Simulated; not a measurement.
# Cs2Zn2Sb2, a composed functional: a self-consistent calculation at fixed positions

Program: an electronic-structure code (development build), plane waves with its own PAW datasets. The cell is a known structure type with other elements put in, then strained and with its atoms displaced. It was generated, and needn't be a real material.

## Input

Lengths are in Å, energies in eV and positions fractional. Keys for the starting density, mixing and convergence are left out.

```yaml
crystal:
  lattice:
    - [4.889129, 0.033115, 0.076196]
    - [-2.415886, 4.120988, 0.013935]
    - [0.176224, 0.138956, 10.978934]
  atoms:
    - { symbol: Cs, position: [0.028525, 0.016434, 0.995436] }
    - { symbol: Cs, position: [0.997042, 0.007258, 0.50683] }
    - { symbol: Zn, position: [0.353348, 0.671621, 0.756639] }
    - { symbol: Zn, position: [0.653153, 0.316907, 0.25794] }
    - { symbol: Sb, position: [0.318066, 0.669413, 0.255634] }
    - { symbol: Sb, position: [0.650145, 0.298108, 0.756978] }
kpoints:
  mp_grid: { grid: [4, 4, 2], shift: [0.5, 0.5, 0.0] }
magnetization:
  spin_polarized: false
scf:
  occupations: { method: fermi_dirac, width: 0.0113 }
  lower_state_search: "off"
hamiltonian:
  pseudopotentials: { kind: paw }
  xc: { exchange: r2scan, correlation: pbesol }
basis:
  ecutwfc: 500
```

## Result

- Free energy: -31072.6839 eV per cell, -5178.7807 eV per atom (its zero depends on the PAW datasets)
- Energy extrapolated to zero smearing: -31072.6839 eV per cell
- Valence electrons: 72
- k-points at the start of the run: 16
- Spin: not polarised

Electrons near each atom are the smooth valence density's integral over a sphere (radii in Å: Cs 1.40, Zn 1.40, Sb 1.40). The spheres may overlap, only waves up to 11 Å⁻¹ are summed, and the values aren't ionic charges.

| Atom | Electrons |
|---|---|
| Cs 1 | 6.70 |
| Cs 2 | 6.71 |
| Zn 3 | 11.06 |
| Zn 4 | 11.03 |
| Sb 5 | 13.11 |
| Sb 6 | 13.15 |

Long-wave Fourier components of the smooth valence density, as the integral over the cell of the density times exp(-iG·r), in electrons:

| h k l | d, Å | Re | Im |
|---|---|---|---|
| 0 0 1 | 10.972 | 0.03 | 0.56 |
| 0 0 2 | 5.486 | -33.9 | 3.75 |
| 1 0 0 | 4.232 | -13.0 | -1.70 |
| 1 -1 0 | 4.184 | -12.7 | 0.47 |
| 0 1 0 | 4.136 | -7.64 | -1.94 |
| 1 0 1 | 4.003 | -3.57 | -2.75 |
| 1 -1 1 | 3.928 | 0.67 | 0.67 |
| 0 1 1 | 3.903 | 2.87 | 1.47 |
| 1 0 -1 | 3.897 | 3.06 | 0.98 |
| 1 -1 -1 | 3.891 | -0.58 | -1.77 |
| 0 1 -1 | 3.839 | -2.68 | -1.97 |
| 0 0 3 | 3.657 | -0.01 | 0.88 |
| 1 0 2 | 3.417 | 27.7 | -1.68 |
| 1 -1 2 | 3.350 | 27.3 | -2.34 |

This state isn't known to be the ground state.
